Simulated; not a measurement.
# Pd4Sb4S4, PBEsol with spin-orbit coupling: a self-consistent calculation at fixed positions

Program: an electronic-structure code (development build), plane waves with its own PAW datasets. The cell is a known structure type with other elements put in, at an estimated volume. It was generated, and needn't be a real material.

## Input

Lengths are in Å, energies in eV and positions fractional. Keys for the starting density, mixing and convergence are left out.

```yaml
crystal:
  lattice:
    - [6.217033, 0.0, 0.0]
    - [0.0, 6.217033, 0.0]
    - [0.0, 0.0, 6.217033]
  atoms:
    - { symbol: Pd, position: [0.99618, 0.99618, 0.99618] }
    - { symbol: Pd, position: [0.50382, 0.00382, 0.49618] }
    - { symbol: Pd, position: [0.49618, 0.50382, 0.00382] }
    - { symbol: Pd, position: [0.00382, 0.49618, 0.50382] }
    - { symbol: Sb, position: [0.62342, 0.62342, 0.62342] }
    - { symbol: Sb, position: [0.87658, 0.37658, 0.12342] }
    - { symbol: Sb, position: [0.12342, 0.87658, 0.37658] }
    - { symbol: Sb, position: [0.37658, 0.12342, 0.87658] }
    - { symbol: S, position: [0.38203, 0.38203, 0.38203] }
    - { symbol: S, position: [0.11797, 0.61797, 0.88203] }
    - { symbol: S, position: [0.88203, 0.11797, 0.61797] }
    - { symbol: S, position: [0.61797, 0.88203, 0.11797] }
kpoints:
  mp_grid: { grid: [3, 3, 3], shift: [0.5, 0.5, 0.5] }
magnetization:
  noncollinear: true
  spin_orbit: true
scf:
  occupations: { method: fermi_dirac }
hamiltonian:
  pseudopotentials: { kind: paw_fr }
  xc: pbesol
basis:
  ecutwfc: 420
```

## Result

- Free energy: -56821.3188 eV per cell, -4735.1099 eV per atom (its zero depends on the PAW datasets)
- Energy extrapolated to zero smearing: -56821.2278 eV per cell
- Valence electrons: 156
- k-points at the start of the run: 4
- Spin: spinor wavefunctions, with every site's spin moment under 0.01 μB

Electrons near each atom are the smooth valence density's integral over a sphere (radii in Å: Pd 1.40, Sb 1.40, S 1.32). The spheres may overlap, only waves up to 11 Å⁻¹ are summed, and the values aren't ionic charges.

| Atom | Electrons |
|---|---|
| Pd 1 | 17.44 |
| Pd 2 | 17.44 |
| Pd 3 | 17.44 |
| Pd 4 | 17.44 |
| Sb 5 | 13.12 |
| Sb 6 | 13.12 |
| Sb 7 | 13.12 |
| Sb 8 | 13.12 |
| S 9 | 5.26 |
| S 10 | 5.26 |
| S 11 | 5.26 |
| S 12 | 5.26 |

Long-wave Fourier components of the smooth valence density, as its integral over the cell times exp(-iG·r), in electrons:

| h k l | d, Å | Re | Im |
|---|---|---|---|
| 0 1 1 | 4.396 | 0.00 | -13.2 |
| 0 1 -1 | 4.396 | 0.00 | -13.2 |
| 1 0 1 | 4.396 | 0.00 | -13.2 |
| 1 0 -1 | 4.396 | 0.00 | 13.2 |
| 1 1 0 | 4.396 | 0.00 | -13.2 |
| 1 -1 0 | 4.396 | 0.00 | -13.2 |
| 1 1 1 | 3.589 | 32.5 | -9.70 |
| 1 1 -1 | 3.589 | 32.5 | 9.70 |
| 1 -1 1 | 3.589 | 32.5 | 9.70 |
| 1 -1 -1 | 3.589 | 32.5 | -9.70 |
| 0 0 2 | 3.108 | 49.4 | 0.00 |
| 0 2 0 | 3.108 | 49.4 | 0.00 |
| 2 0 0 | 3.108 | 49.4 | 0.00 |
| 0 1 2 | 2.780 | 0.00 | 18.9 |

This state isn't known to be the ground state.
